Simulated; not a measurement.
# C2Cs2Si, r2SCAN with spin-orbit coupling: a self-consistent calculation at fixed positions

Program: an electronic-structure code (development build), plane waves with its own PAW datasets. The cell is a known structure type with other elements put in, then strained and with its atoms displaced. It was generated, and needn't be a real material.

## Input

Lengths are in Å, energies in eV and positions fractional. Keys for the starting density, mixing and convergence are left out.

```yaml
crystal:
  lattice:
    - [5.785062, -0.0824, -0.046887]
    - [-2.963891, 4.865614, -0.044376]
    - [-0.04355, -0.072738, 5.383648]
  atoms:
    - { symbol: C, position: [0.009405, 0.025324, 0.380912] }
    - { symbol: C, position: [0.995459, 0.011321, 0.601639] }
    - { symbol: Cs, position: [0.342785, 0.678836, 0.270289] }
    - { symbol: Cs, position: [0.675926, 0.323916, 0.745093] }
    - { symbol: Si, position: [0.976988, 0.001732, 0.002032] }
kpoints:
  mp_grid: { grid: [4, 4, 4], shift: [0.0, 0.0, 0.0] }
magnetization:
  noncollinear: true
  spin_orbit: true
scf:
  occupations: { method: methfessel_paxton, width: 0.0269 }
hamiltonian:
  pseudopotentials: { kind: paw_fr }
  xc: r2scan
basis:
  ecutwfc: 500
```

## Result

- Free energy: -12484.6130 eV per cell, -2496.9226 eV per atom (its zero depends on the PAW datasets)
- Energy extrapolated to zero smearing: -12484.6128 eV per cell
- Valence electrons: 30
- k-points at the start of the run: 36
- Spin: spinor wavefunctions, with every site's spin moment under 0.01 μB

Electrons near each atom are the smooth valence density's integral over a sphere (radii in Å: C 1.06, Cs 1.40, Si 1.40). The spheres may overlap, only waves up to 11 Å⁻¹ are summed, and the values aren't ionic charges.

| Atom | Electrons |
|---|---|
| C 1 | 4.39 |
| C 2 | 4.34 |
| Cs 3 | 6.70 |
| Cs 4 | 6.70 |
| Si 5 | 3.23 |

Long-wave Fourier components of the smooth valence density, as its integral over the cell times exp(-iG·r), in electrons:

| h k l | d, Å | Re | Im |
|---|---|---|---|
| 0 0 1 | 5.381 | -3.41 | -0.26 |
| 1 -1 0 | 5.025 | 2.90 | 1.43 |
| 1 0 0 | 4.896 | 3.60 | 0.65 |
| 0 1 0 | 4.822 | 4.23 | -0.72 |
| 1 0 -1 | 3.674 | 5.13 | 0.56 |
| 1 -1 -1 | 3.673 | -9.32 | 0.11 |
| 1 -1 1 | 3.673 | 4.68 | -1.10 |
| 0 1 -1 | 3.642 | -9.63 | 0.47 |
| 1 0 1 | 3.571 | -9.47 | 0.81 |
| 0 1 1 | 3.542 | 4.63 | -0.16 |
| 2 -1 0 | 2.891 | 10.7 | 0.08 |
| 1 -2 0 | 2.845 | 10.2 | 0.86 |
| 1 1 0 | 2.775 | 9.87 | -0.76 |
| 0 0 2 | 2.691 | -2.93 | 0.51 |

A later search on this cell and these settings reached a state 51 meV per atom lower, so the state above isn't the ground state.
